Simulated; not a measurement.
# Ge6ZrCo6As2Ag2K2, PBE: a self-consistent calculation at fixed positions

Program: an electronic-structure code (development build), plane waves with its own PAW datasets. The cell is a stack of two films. It was generated, and needn't be a real material.

## Input

Lengths are in Å, energies in eV and positions fractional. Keys for the starting density, mixing and convergence are left out.

```yaml
crystal:
  lattice:
    - [7.901312, -0.238698, -0.152239]
    - [-0.142286, 4.79512, 0.029579]
    - [-0.181033, 0.059007, 9.701833]
  atoms:
    - { symbol: Ge, position: [0.579053, 0.315566, 0.030363] }
    - { symbol: Ge, position: [0.544632, 0.337831, 0.350847] }
    - { symbol: Ge, position: [0.894263, 0.814979, 0.216541] }
    - { symbol: Ge, position: [0.236397, 0.823675, 0.187047] }
    - { symbol: Zr, position: [0.528258, 0.831686, 0.203284] }
    - { symbol: Co, position: [0.797505, 0.356102, 0.219061] }
    - { symbol: Co, position: [0.814162, 0.048349, 0.476927] }
    - { symbol: Co, position: [0.845605, 0.591059, 0.427337] }
    - { symbol: Co, position: [0.302819, 0.585251, 0.41777] }
    - { symbol: Co, position: [0.291509, 0.12074, 0.466457] }
    - { symbol: Co, position: [0.308379, 0.35278, 0.248856] }
    - { symbol: Ge, position: [0.077818, 0.389838, 0.026784] }
    - { symbol: Ge, position: [0.075289, 0.318467, 0.357767] }
    - { symbol: As, position: [0.555867, 0.340586, 0.68201] }
    - { symbol: As, position: [0.17345, 0.907052, 0.872311] }
    - { symbol: Ag, position: [0.314948, 0.363794, 0.881128] }
    - { symbol: Ag, position: [0.378358, 0.877832, 0.643827] }
    - { symbol: K, position: [0.023808, 0.349172, 0.652855] }
    - { symbol: K, position: [0.745223, 0.87451, 0.889822] }
kpoints:
  mp_grid: { grid: [3, 4, 2], shift: [0.5, 0.5, 0.0] }
magnetization:
  spin_polarized: false
scf:
  occupations: { method: fermi_dirac }
  lower_state_search: "off"
hamiltonian:
  pseudopotentials: { kind: paw }
  xc: pbe
basis:
  ecutwfc: 420
```

## Result

- Free energy: -88669.6961 eV per cell, -4666.8261 eV per atom (its zero depends on the PAW datasets)
- Energy extrapolated to zero smearing: -88669.3199 eV per cell
- Valence electrons: 284
- k-points at the start of the run: 12
- Spin: not polarised

Electrons near each atom are the smooth valence density's integral over a sphere (radii in Å: Ge 1.40, Zr 1.40, Co 1.39, As 1.40, Ag 1.40, K 1.40). The spheres may overlap, only waves up to 11 Å⁻¹ are summed, and the values aren't ionic charges.

| Atom | Electrons |
|---|---|
| Ge 1 | 12.92 |
| Ge 2 | 13.47 |
| Ge 3 | 13.02 |
| Ge 4 | 13.25 |
| Zr 5 | 10.17 |
| Co 6 | 16.84 |
| Co 7 | 16.34 |
| Co 8 | 16.77 |
| Co 9 | 17.37 |
| Co 10 | 17.14 |
| Co 11 | 17.79 |
| Ge 12 | 12.75 |
| Ge 13 | 13.59 |
| As 14 | 13.78 |
| As 15 | 13.97 |
| Ag 16 | 18.29 |
| Ag 17 | 18.25 |
| K 18 | 7.97 |
| K 19 | 7.89 |

Long-wave Fourier components of the smooth valence density, as its integral over the cell times exp(-iG·r), in electrons:

| h k l | d, Å | Re | Im |
|---|---|---|---|
| 0 0 1 | 9.696 | -29.3 | -53.7 |
| 1 0 0 | 7.887 | -13.8 | -37.1 |
| 1 0 -1 | 6.233 | -11.2 | 11.4 |
| 1 0 1 | 6.009 | 16.6 | -20.1 |
| 0 0 2 | 4.848 | -6.72 | 29.4 |
| 0 1 0 | 4.788 | -23.6 | -38.1 |
| 0 1 1 | 4.311 | -11.0 | 27.5 |
| 0 1 -1 | 4.276 | 0.44 | -24.2 |
| 1 -1 0 | 4.206 | 3.44 | -12.7 |
| 1 0 -2 | 4.201 | -5.38 | -11.5 |
| 1 0 2 | 4.063 | 29.1 | 15.4 |
| 1 1 0 | 3.989 | -0.89 | 13.0 |
| 2 0 0 | 3.943 | -41.1 | 35.8 |
| 1 -1 -1 | 3.900 | 2.04 | -3.43 |

This state isn't known to be the ground state.
